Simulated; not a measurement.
# O6Ge2Cu2, r2SCAN: a self-consistent calculation at fixed positions

Program: an electronic-structure code (development build), plane waves with its own PAW datasets. The cell is a slab in vacuum. It was generated, and needn't be a real material.

## Input

Lengths are in Å, energies in eV and positions fractional. Keys for the starting density, mixing and convergence are left out.

```yaml
crystal:
  lattice:
    - [2.917558, 0.0, 0.0]
    - [-0.064804, 4.803922, 0.0]
    - [0.0, 0.0, 17.505454]
  atoms:
    - { symbol: O, position: [0.500663, 0.710602, 0.469038] }
    - { symbol: O, position: [0.334372, 0.185982, 0.220858] }
    - { symbol: O, position: [0.927953, 0.274419, 0.380511] }
    - { symbol: O, position: [0.939431, 0.664554, 0.15215] }
    - { symbol: Ge, position: [0.535745, 0.027144, 0.390483] }
    - { symbol: Ge, position: [0.46957, 0.9126, 0.15852] }
    - { symbol: Cu, position: [0.991164, 0.461999, 0.031262], spin: 1.0 }
    - { symbol: Cu, position: [0.927435, 0.472873, 0.262251], spin: 1.0 }
    - { symbol: O, position: [0.449052, 0.761151, 0.317038] }
    - { symbol: O, position: [0.50168, 0.186638, 0.069935] }
kpoints:
  mp_grid: { grid: [6, 4, 1], shift: [0.5, 0.5, 0.0] }
magnetization:
  spin_polarized: true
scf:
  occupations: { method: cold, width: 0.0489 }
hamiltonian:
  pseudopotentials: { kind: paw }
  xc: r2scan
basis:
  ecutwfc: 500
```

## Result

- Free energy: -25268.5303 eV per cell, -2526.8530 eV per atom (its zero depends on the PAW datasets)
- Energy extrapolated to zero smearing: -25268.5291 eV per cell
- Valence electrons: 102
- k-points at the start of the run: 12
- Spin: collinear
- Total spin moment of the cell: about 2.3 μB

Electrons near each atom are the smooth valence density's integral over a sphere (radii in Å: O 0.95, Ge 1.40, Cu 1.40). The spheres may overlap, only waves up to 11 Å⁻¹ are summed, and the values aren't ionic charges. The spin moments are the program's own, from other spheres that don't overlap.

| Atom | Electrons | Spin moment, μB |
|---|---|---|
| O 1 | 5.27 | 0.90 |
| O 2 | 5.72 | 0.10 |
| O 3 | 5.76 | 0.00 |
| O 4 | 5.70 | 0.03 |
| Ge 5 | 13.99 | -0.01 |
| Ge 6 | 13.82 | 0.00 |
| Cu 7 | 18.13 | 0.21 |
| Cu 8 | 18.34 | 0.55 |
| O 9 | 5.62 | 0.19 |
| O 10 | 5.55 | 0.21 |

Long-wave Fourier components of the smooth valence density, as the integral over the cell of the density times exp(-iG·r), in electrons:

| h k l | d, Å | Re | Im |
|---|---|---|---|
| 0 0 1 | 17.506 | 11.1 | -66.6 |
| 0 0 2 | 8.753 | -5.74 | -3.06 |
| 0 0 3 | 5.835 | 9.60 | -13.2 |
| 0 1 0 | 4.804 | -11.9 | -2.95 |
| 0 1 1 | 4.633 | -16.2 | -1.31 |
| 0 1 -1 | 4.633 | -14.6 | -9.19 |
| 0 0 4 | 4.376 | 6.30 | -3.43 |
| 0 1 2 | 4.211 | 2.17 | 2.06 |
| 0 1 -2 | 4.211 | -5.77 | -7.73 |
| 0 1 3 | 3.709 | -19.5 | -30.0 |
| 0 1 -3 | 3.709 | -14.9 | -0.05 |
| 0 0 5 | 3.501 | 13.7 | -15.0 |
| 0 1 4 | 3.235 | -44.0 | 16.2 |
| 0 1 -4 | 3.235 | -27.9 | -26.5 |

This state isn't known to be the ground state.
